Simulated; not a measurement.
# Ca2Ir2O6, PBE: a self-consistent calculation at fixed positions

Program: an electronic-structure code (development build), plane waves with its own PAW datasets. The cell is strained, with displaced atoms. It was generated, and needn't be a real material.

## Input

Lengths are in Å, energies in eV and positions fractional. Keys for the starting density, mixing and convergence are left out.

```yaml
crystal:
  lattice:
    - [3.205036, -0.001627, -0.000409]
    - [1.605081, -5.043967, 0.000927]
    - [0.000953, 0.001672, -7.45322]
  atoms:
    - { symbol: Ca, position: [0.254454, 0.490261, 0.747073] }
    - { symbol: Ca, position: [0.746165, 0.495205, 0.25199] }
    - { symbol: Ir, position: [0.995808, 9.3e-05, 0.002731] }
    - { symbol: Ir, position: [0.001678, 0.004083, 0.501878] }
    - { symbol: O, position: [0.933282, 0.145995, 0.752649] }
    - { symbol: O, position: [0.072686, 0.850479, 0.246417] }
    - { symbol: O, position: [0.621193, 0.748117, 0.949599] }
    - { symbol: O, position: [0.368497, 0.247856, 0.452739] }
    - { symbol: O, position: [0.374642, 0.258502, 0.05346] }
    - { symbol: O, position: [0.627533, 0.746992, 0.549984] }
kpoints:
  mp_grid: { grid: [6, 4, 3], shift: [0.0, 0.5, 0.5] }
magnetization:
  spin_polarized: false
scf:
  occupations: { method: fermi_dirac }
  lower_state_search: "off"
hamiltonian:
  pseudopotentials: { kind: paw }
  xc: pbe
basis:
  ecutwfc: 420
```

## Result

- Free energy: -30910.8357 eV per cell, -3091.0836 eV per atom (its zero depends on the PAW datasets)
- Energy extrapolated to zero smearing: -30910.7373 eV per cell
- Valence electrons: 90
- k-points at the start of the run: 36
- Spin: not polarised

Electrons near each atom are the smooth valence density's integral over a sphere (radii in Å: Ca 1.40, Ir 1.40, O 0.95). The spheres may overlap, only waves up to 11 Å⁻¹ are summed, and the values aren't ionic charges.

| Atom | Electrons |
|---|---|
| Ca 1 | 8.53 |
| Ca 2 | 8.53 |
| Ir 3 | 16.23 |
| Ir 4 | 16.22 |
| O 5 | 5.72 |
| O 6 | 5.70 |
| O 7 | 5.64 |
| O 8 | 5.68 |
| O 9 | 5.64 |
| O 10 | 5.65 |

Long-wave Fourier components of the smooth valence density, as its integral over the cell times exp(-iG·r), in electrons:

| h k l | d, Å | Re | Im |
|---|---|---|---|
| 0 0 1 | 7.453 | -0.12 | -0.10 |
| 0 1 0 | 5.043 | 18.0 | -0.98 |
| 0 1 -1 | 4.178 | -2.00 | 0.34 |
| 0 1 1 | 4.176 | 2.08 | 0.46 |
| 0 0 2 | 3.727 | 16.2 | -1.11 |
| 1 1 0 | 3.055 | 15.3 | -0.31 |
| 1 0 0 | 3.054 | 15.1 | -0.14 |
| 0 1 -2 | 2.998 | 25.1 | 0.54 |
| 0 1 2 | 2.997 | 25.1 | -0.10 |
| 1 1 1 | 2.827 | -2.25 | 0.22 |
| 1 1 -1 | 2.827 | 3.41 | 1.25 |
| 1 0 1 | 2.826 | 3.21 | 0.34 |
| 1 0 -1 | 2.825 | -3.30 | 0.42 |
| 0 2 0 | 2.522 | 7.72 | 0.47 |

This state isn't known to be the ground state.
